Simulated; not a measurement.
# Cs2Gd2B2F6, r2SCAN: a self-consistent calculation at fixed positions

Program: an electronic-structure code (development build), plane waves with its own PAW datasets. The cell is a known structure type with other elements put in, then strained and with its atoms displaced. It was generated, and needn't be a real material.

## Input

Lengths are in Å, energies in eV and positions fractional. Keys for the starting density, mixing and convergence are left out.

```yaml
crystal:
  lattice:
    - [3.808669, -0.000183, -0.000781]
    - [1.904674, -7.081726, 0.000559]
    - [0.002055, 0.001342, -10.01037]
  atoms:
    - { symbol: Cs, position: [0.731337, 0.502286, 0.753351] }
    - { symbol: Cs, position: [0.204274, 0.481497, 0.251096] }
    - { symbol: Gd, position: [0.997454, 0.99542, 0.004718] }
    - { symbol: Gd, position: [0.969006, 0.99862, 0.506777] }
    - { symbol: B, position: [0.526971, 0.067648, 0.735458] }
    - { symbol: B, position: [0.564651, 0.877048, 0.261362] }
    - { symbol: F, position: [0.381662, 0.247068, 0.948062] }
    - { symbol: F, position: [0.620267, 0.746438, 0.439167] }
    - { symbol: F, position: [0.604772, 0.765475, 0.044329] }
    - { symbol: F, position: [0.369159, 0.240172, 0.546891] }
    - { symbol: F, position: [0.060726, 0.893533, 0.747436] }
    - { symbol: F, position: [0.912866, 0.085616, 0.239974] }
kpoints:
  mp_grid: { grid: [5, 3, 2], shift: [0.0, 0.5, 0.5] }
magnetization:
  spin_polarized: false
scf:
  occupations: { method: fermi_dirac }
  lower_state_search: standard
hamiltonian:
  pseudopotentials: { kind: paw }
  xc: r2scan
basis:
  ecutwfc: 500
```

## Result

- Free energy: -35223.8187 eV per cell, -2935.3182 eV per atom (its zero depends on the PAW datasets)
- Energy extrapolated to zero smearing: -35223.6741 eV per cell
- Valence electrons: 102
- k-points at the start of the run: 15
- Spin: not polarised

Electrons near each atom are the smooth valence density's integral over a sphere (radii in Å: Cs 1.40, Gd 1.40, B 1.15, F 0.96). The spheres may overlap, only waves up to 11 Å⁻¹ are summed, and the values aren't ionic charges.

| Atom | Electrons |
|---|---|
| Cs 1 | 6.67 |
| Cs 2 | 6.68 |
| Gd 3 | 15.72 |
| Gd 4 | 15.75 |
| B 5 | 2.10 |
| B 6 | 2.07 |
| F 7 | 6.67 |
| F 8 | 6.68 |
| F 9 | 6.69 |
| F 10 | 6.68 |
| F 11 | 6.67 |
| F 12 | 6.68 |

Long-wave Fourier components of the smooth valence density, as its integral over the cell times exp(-iG·r), in electrons:

| h k l | d, Å | Re | Im |
|---|---|---|---|
| 0 0 1 | 10.010 | 0.17 | -0.03 |
| 0 1 0 | 7.082 | 34.1 | 1.25 |
| 0 1 -1 | 5.782 | -2.43 | 0.05 |
| 0 1 1 | 5.780 | 3.01 | 0.42 |
| 0 0 2 | 5.005 | 20.3 | -1.48 |
| 0 1 -2 | 4.088 | 24.1 | 3.04 |
| 0 1 2 | 4.087 | 21.8 | -4.36 |
| 1 1 0 | 3.678 | 14.7 | 4.19 |
| 1 0 0 | 3.678 | 14.6 | 3.79 |
| 0 2 0 | 3.541 | 13.3 | 2.55 |
| 1 0 1 | 3.453 | 2.88 | -2.64 |
| 1 1 1 | 3.453 | 0.03 | 0.21 |
| 1 1 -1 | 3.452 | 2.09 | -3.42 |
| 1 0 -1 | 3.452 | -3.06 | -0.82 |

This state isn't known to be the ground state.
